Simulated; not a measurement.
# F6SbK, r2SCAN: a self-consistent calculation at fixed positions

Program: an electronic-structure code (development build), plane waves with its own PAW datasets. The cell is a known structure type with other elements put in, at an estimated volume. It was generated, and needn't be a real material.

## Input

Lengths are in Å, energies in eV and positions fractional. Keys for the starting density, mixing and convergence are left out.

```yaml
crystal:
  lattice:
    - [3.736676, 2.157372, 2.451477]
    - [-3.736676, 2.157372, 2.451477]
    - [0.0, -4.314743, 2.451477]
  atoms:
    - { symbol: F, position: [0.265, 0.265, 0.926] }
    - { symbol: F, position: [0.926, 0.265, 0.265] }
    - { symbol: F, position: [0.265, 0.926, 0.265] }
    - { symbol: F, position: [0.074, 0.735, 0.735] }
    - { symbol: F, position: [0.735, 0.735, 0.074] }
    - { symbol: F, position: [0.735, 0.074, 0.735] }
    - { symbol: Sb, position: [0.0, 0.0, 0.0] }
    - { symbol: K, position: [0.5, 0.5, 0.5] }
kpoints:
  mp_grid: { grid: [4, 4, 4], shift: [0.5, 0.5, 0.5] }
magnetization:
  spin_polarized: false
scf:
  occupations: { method: fermi_dirac, width: 0.0672 }
  lower_state_search: "off"
hamiltonian:
  pseudopotentials: { kind: paw }
  xc: r2scan
basis:
  ecutwfc: 500
```

## Result

- Free energy: -12904.6314 eV per cell, -1613.0789 eV per atom (its zero depends on the PAW datasets)
- Energy extrapolated to zero smearing: -12904.6314 eV per cell
- Valence electrons: 66
- k-points at the start of the run: 10
- Spin: not polarised

Electrons near each atom are the smooth valence density's integral over a sphere (radii in Å: F 0.96, Sb 1.40, K 1.40). The spheres may overlap, only waves up to 11 Å⁻¹ are summed, and the values aren't ionic charges.

| Atom | Electrons |
|---|---|
| F 1 | 6.81 |
| F 2 | 6.81 |
| F 3 | 6.81 |
| F 4 | 6.81 |
| F 5 | 6.81 |
| F 6 | 6.81 |
| Sb 7 | 14.99 |
| K 8 | 7.79 |

Long-wave Fourier components of the smooth valence density, as the integral over the cell of the density times exp(-iG·r), in electrons:

| h k l | d, Å | Re | Im |
|---|---|---|---|
| 1 0 0 | 4.859 | 13.6 | 0.00 |
| 0 1 0 | 4.859 | 13.6 | 0.00 |
| 0 0 1 | 4.859 | 13.6 | 0.00 |
| 0 1 -1 | 3.737 | 15.2 | 0.00 |
| 1 0 -1 | 3.737 | 15.2 | 0.00 |
| 1 -1 0 | 3.737 | 15.2 | 0.00 |
| 1 1 0 | 3.197 | 11.4 | 0.00 |
| 0 1 1 | 3.197 | 11.4 | 0.00 |
| 1 0 1 | 3.197 | 11.4 | 0.00 |
| 1 1 -1 | 2.962 | 14.4 | 0.00 |
| 1 -1 1 | 2.962 | 14.4 | 0.00 |
| 1 -1 -1 | 2.962 | 14.4 | 0.00 |
| 1 1 1 | 2.451 | -24.7 | 0.00 |
| 2 0 0 | 2.429 | -1.85 | 0.00 |

This state isn't known to be the ground state.
